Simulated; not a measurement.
# F12Zn2Au2, PBE: a self-consistent calculation at fixed positions

Program: an electronic-structure code (development build), plane waves with its own PAW datasets. The cell is a known structure type with other elements put in, then strained and with its atoms displaced. It was generated, and needn't be a real material.

## Input

Lengths are in Å, energies in eV and positions fractional. Keys for the starting density, mixing and convergence are left out.

```yaml
crystal:
  lattice:
    - [5.159443, 0.008307, 0.005383]
    - [0.008942, 5.576919, -0.014629]
    - [-1.636856, -0.024161, 8.189533]
  atoms:
    - { symbol: F, position: [0.343672, 0.041677, 0.300304] }
    - { symbol: F, position: [0.682031, 0.586155, 0.694939] }
    - { symbol: F, position: [0.782332, 0.941511, 0.40744] }
    - { symbol: F, position: [0.190772, 0.460848, 0.572123] }
    - { symbol: F, position: [0.734962, 0.442109, 0.388967] }
    - { symbol: F, position: [0.291729, 0.935843, 0.636862] }
    - { symbol: F, position: [0.268846, 0.001724, 0.952115] }
    - { symbol: F, position: [0.69403, 0.509139, 0.034094] }
    - { symbol: F, position: [0.201569, 0.423841, 0.918817] }
    - { symbol: F, position: [0.795235, 0.933055, 0.070196] }
    - { symbol: Zn, position: [0.476964, 0.226065, 0.667909] }
    - { symbol: Zn, position: [0.509937, 0.751486, 0.307637] }
    - { symbol: Au, position: [0.282969, 0.223732, 0.086655] }
    - { symbol: Au, position: [0.759877, 0.736122, 0.889495] }
    - { symbol: F, position: [0.256504, 0.544319, 0.230525] }
    - { symbol: F, position: [0.796701, 0.044715, 0.780533] }
kpoints:
  mp_grid: { grid: [4, 3, 3], shift: [0.0, 0.5, 0.5] }
magnetization:
  spin_polarized: false
scf:
  occupations: { method: fermi_dirac }
  lower_state_search: "off"
hamiltonian:
  pseudopotentials: { kind: paw }
  xc: pbe
basis:
  ecutwfc: 420
```

## Result

- Free energy: -42619.9404 eV per cell, -2663.7463 eV per atom (its zero depends on the PAW datasets)
- Energy extrapolated to zero smearing: -42619.7318 eV per cell
- Valence electrons: 146
- k-points at the start of the run: 19
- Spin: not polarised

Electrons near each atom are the smooth valence density's integral over a sphere (radii in Å: F 0.96, Zn 1.40, Au 1.40). The spheres may overlap, only waves up to 11 Å⁻¹ are summed, and the values aren't ionic charges.

| Atom | Electrons |
|---|---|
| F 1 | 6.71 |
| F 2 | 6.75 |
| F 3 | 6.59 |
| F 4 | 6.51 |
| F 5 | 6.49 |
| F 6 | 6.60 |
| F 7 | 6.93 |
| F 8 | 6.73 |
| F 9 | 6.77 |
| F 10 | 6.73 |
| Zn 11 | 11.26 |
| Zn 12 | 12.20 |
| Au 13 | 18.94 |
| Au 14 | 18.74 |
| F 15 | 6.70 |
| F 16 | 6.69 |

Long-wave Fourier components of the smooth valence density, as its integral over the cell times exp(-iG·r), in electrons:

| h k l | d, Å | Re | Im |
|---|---|---|---|
| 0 0 1 | 8.191 | 20.1 | 2.25 |
| 0 1 0 | 5.577 | 3.45 | 2.93 |
| 1 0 0 | 5.060 | -24.5 | -0.07 |
| 1 0 -1 | 4.738 | 21.9 | -6.78 |
| 0 1 -1 | 4.621 | 1.68 | -1.48 |
| 0 1 1 | 4.599 | 2.64 | -0.36 |
| 0 0 2 | 4.096 | 0.03 | 2.18 |
| 1 0 1 | 3.973 | -6.22 | 4.30 |
| 1 1 0 | 3.752 | -35.2 | -1.27 |
| 1 -1 0 | 3.744 | 31.6 | -4.57 |
| 1 1 -1 | 3.620 | -9.69 | 3.25 |
| 1 -1 -1 | 3.602 | 14.2 | -6.96 |
| 1 0 -2 | 3.539 | 43.8 | -7.49 |
| 0 1 -2 | 3.309 | 23.8 | -8.82 |

This state isn't known to be the ground state.
